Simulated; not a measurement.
# H22Y11, r2SCAN: a self-consistent calculation at fixed positions

Program: an electronic-structure code (development build), plane waves with its own PAW datasets. The cell is a slab in vacuum. It was generated, and needn't be a real material.

## Input

Lengths are in Å, energies in eV and positions fractional. Keys for the starting density, mixing and convergence are left out.

```yaml
crystal:
  lattice:
    - [3.642312, 0.0, 0.0]
    - [0.019631, 3.749844, 0.0]
    - [0.0, 0.0, 38.310596]
  atoms:
    - { symbol: H, position: [0.175629, 0.376442, 0.016372] }
    - { symbol: H, position: [0.65396, 0.927887, 0.085384] }
    - { symbol: H, position: [0.064576, 0.385913, 0.149834] }
    - { symbol: H, position: [0.648024, 0.934077, 0.21356] }
    - { symbol: H, position: [0.039799, 0.494717, 0.278084] }
    - { symbol: H, position: [0.561922, 0.979493, 0.348133] }
    - { symbol: H, position: [0.05226, 0.453448, 0.415104] }
    - { symbol: H, position: [0.496045, 0.970389, 0.482479] }
    - { symbol: H, position: [0.029762, 0.50408, 0.542666] }
    - { symbol: H, position: [0.54865, 0.010351, 0.6122] }
    - { symbol: H, position: [0.95476, 0.516349, 0.672425] }
    - { symbol: H, position: [0.643023, 0.851517, 0.013195] }
    - { symbol: H, position: [0.075783, 0.405359, 0.083702] }
    - { symbol: H, position: [0.613688, 0.905497, 0.151033] }
    - { symbol: H, position: [0.077046, 0.412286, 0.214098] }
    - { symbol: H, position: [0.561518, 0.951269, 0.284391] }
    - { symbol: H, position: [0.078194, 0.413251, 0.346914] }
    - { symbol: H, position: [0.507217, 0.981707, 0.411489] }
    - { symbol: H, position: [0.059966, 0.566261, 0.479007] }
    - { symbol: H, position: [0.558603, 0.020089, 0.543039] }
    - { symbol: H, position: [0.075537, 0.513922, 0.606021] }
    - { symbol: H, position: [0.551949, 0.063308, 0.67728] }
    - { symbol: "Y", position: [0.583045, 0.342573, 0.042944] }
    - { symbol: "Y", position: [0.13368, 0.9035, 0.118983] }
    - { symbol: "Y", position: [0.561709, 0.399673, 0.184142] }
    - { symbol: "Y", position: [0.098128, 0.944687, 0.247986] }
    - { symbol: "Y", position: [0.614878, 0.410706, 0.315436] }
    - { symbol: "Y", position: [0.033175, 0.015494, 0.382501] }
    - { symbol: "Y", position: [0.576015, 0.428722, 0.443989] }
    - { symbol: "Y", position: [0.079626, 0.983852, 0.509234] }
    - { symbol: "Y", position: [0.501583, 0.526804, 0.575588] }
    - { symbol: "Y", position: [0.981387, 0.057834, 0.643005] }
    - { symbol: "Y", position: [0.524694, 0.512958, 0.708334] }
kpoints:
  mp_grid: { grid: [5, 5, 1], shift: [0.5, 0.0, 0.0] }
magnetization:
  spin_polarized: false
scf:
  occupations: { method: fermi_dirac, width: 0.0104 }
  lower_state_search: "off"
hamiltonian:
  pseudopotentials: { kind: paw }
  xc: r2scan
basis:
  ecutwfc: 500
```

## Result

- Free energy: -42827.3775 eV per cell, -1297.7993 eV per atom (its zero depends on the PAW datasets)
- Energy extrapolated to zero smearing: -42827.3770 eV per cell
- Valence electrons: 143
- k-points at the start of the run: 13
- Spin: not polarised

Electrons near each atom are the smooth valence density's integral over a sphere (radii in Å: H 0.66, Y 1.40). The spheres may overlap, only waves up to 11 Å⁻¹ are summed, and the values aren't ionic charges.

| Atom | Electrons |
|---|---|
| H 1 | 0.73 |
| H 2 | 0.69 |
| H 3 | 0.71 |
| H 4 | 0.72 |
| H 5 | 0.71 |
| H 6 | 0.72 |
| H 7 | 0.74 |
| H 8 | 0.74 |
| H 9 | 0.71 |
| H 10 | 0.72 |
| H 11 | 0.72 |
| H 12 | 0.65 |
| H 13 | 0.68 |
| H 14 | 0.71 |
| H 15 | 0.72 |
| H 16 | 0.71 |
| H 17 | 0.73 |
| H 18 | 0.73 |
| H 19 | 0.72 |
| H 20 | 0.71 |
| H 21 | 0.72 |
| H 22 | 0.72 |
| Y 23 | 8.86 |
| Y 24 | 8.88 |
| Y 25 | 8.94 |
| Y 26 | 8.91 |
| Y 27 | 8.93 |
| Y 28 | 8.99 |
| Y 29 | 8.92 |
| Y 30 | 9.03 |
| Y 31 | 8.92 |
| Y 32 | 8.95 |
| Y 33 | 8.79 |

Long-wave Fourier components of the smooth valence density, as the integral over the cell of the density times exp(-iG·r), in electrons:

| h k l | d, Å | Re | Im |
|---|---|---|---|
| 0 0 1 | 38.311 | -34.2 | -33.7 |
| 0 0 2 | 19.155 | 0.95 | -29.2 |
| 0 0 3 | 12.770 | 7.94 | -6.78 |
| 0 0 4 | 9.578 | -3.04 | 2.90 |
| 0 0 5 | 7.662 | -4.32 | -7.99 |
| 0 0 6 | 6.385 | 3.28 | -10.1 |
| 0 0 7 | 5.473 | 4.40 | -1.78 |
| 0 0 8 | 4.789 | -2.74 | -3.16 |
| 0 0 9 | 4.257 | -2.95 | -7.08 |
| 0 0 10 | 3.831 | 1.77 | -9.06 |
| 0 1 0 | 3.750 | -2.14 | -10.8 |
| 0 1 1 | 3.732 | -5.80 | -5.23 |
| 0 1 -1 | 3.732 | 2.49 | 5.48 |
| 0 1 2 | 3.680 | 3.15 | -0.99 |

This state isn't known to be the ground state.
